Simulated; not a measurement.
# Pb2F6Rb4, PBE with spin-orbit coupling: a self-consistent calculation at fixed positions

Program: an electronic-structure code (development build), plane waves with its own PAW datasets. The cell is a known structure type with other elements put in, at an estimated volume. It was generated, and needn't be a real material.

## Input

Lengths are in Å, energies in eV and positions fractional. Keys for the starting density, mixing and convergence are left out.

```yaml
crystal:
  lattice:
    - [5.534238, 3.826682, 0.0]
    - [5.534238, -3.826682, 0.0]
    - [0.0, 0.0, -6.138827]
  atoms:
    - { symbol: Pb, position: [0.0924, 0.9076, 0.75] }
    - { symbol: Pb, position: [0.9076, 0.0924, 0.25] }
    - { symbol: F, position: [0.123, 0.123, 0.0] }
    - { symbol: F, position: [0.877, 0.877, 0.5] }
    - { symbol: F, position: [0.877, 0.877, 0.0] }
    - { symbol: F, position: [0.123, 0.123, 0.5] }
    - { symbol: F, position: [0.39, 0.61, 0.81] }
    - { symbol: F, position: [0.61, 0.39, 0.31] }
    - { symbol: Rb, position: [0.4818, 0.1938, 0.75] }
    - { symbol: Rb, position: [0.5182, 0.8062, 0.25] }
    - { symbol: Rb, position: [0.8062, 0.5182, 0.75] }
    - { symbol: Rb, position: [0.1938, 0.4818, 0.25] }
kpoints:
  mp_grid: { grid: [3, 3, 3], shift: [0.0, 0.0, 0.0] }
magnetization:
  noncollinear: true
  spin_orbit: true
scf:
  occupations: { method: fermi_dirac }
hamiltonian:
  pseudopotentials: { kind: paw_fr }
  xc: pbe
basis:
  ecutwfc: 420
```

## Result

- Free energy: -41814.2780 eV per cell, -3484.5232 eV per atom (its zero depends on the PAW datasets)
- Energy extrapolated to zero smearing: -41814.2142 eV per cell
- Valence electrons: 106
- k-points at the start of the run: 8
- Spin: spinor wavefunctions, with every site's spin moment under 0.01 μB

Electrons near each atom are the smooth valence density's integral over a sphere (radii in Å: Pb 1.40, F 0.96, Rb 1.40). The spheres may overlap, only waves up to 11 Å⁻¹ are summed, and the values aren't ionic charges.

| Atom | Electrons |
|---|---|
| Pb 1 | 12.26 |
| Pb 2 | 12.26 |
| F 3 | 6.76 |
| F 4 | 6.76 |
| F 5 | 6.76 |
| F 6 | 6.76 |
| F 7 | 6.68 |
| F 8 | 6.68 |
| Rb 9 | 7.48 |
| Rb 10 | 7.48 |
| Rb 11 | 7.48 |
| Rb 12 | 7.48 |

Long-wave Fourier components of the smooth valence density, as its integral over the cell times exp(-iG·r), in electrons:

| h k l | d, Å | Re | Im |
|---|---|---|---|
| 0 1 0 | 6.295 | 19.1 | 0.00 |
| 1 0 0 | 6.295 | 19.1 | 0.00 |
| 1 1 0 | 5.534 | 24.3 | 0.00 |
| 0 1 1 | 4.395 | -8.83 | 2.95 |
| 0 1 -1 | 4.395 | 8.83 | 2.95 |
| 1 0 1 | 4.395 | 8.83 | -2.95 |
| 1 0 -1 | 4.395 | -8.83 | -2.95 |
| 1 -1 0 | 3.827 | 28.9 | 0.00 |
| 1 2 0 | 3.324 | 0.46 | 0.00 |
| 2 1 0 | 3.324 | 0.46 | 0.00 |
| 1 -1 1 | 3.247 | 22.1 | 4.22 |
| 1 -1 -1 | 3.247 | -22.1 | 4.22 |
| 0 2 0 | 3.147 | 10.7 | 0.00 |
| 2 0 0 | 3.147 | 10.7 | 0.00 |

This state isn't known to be the ground state.
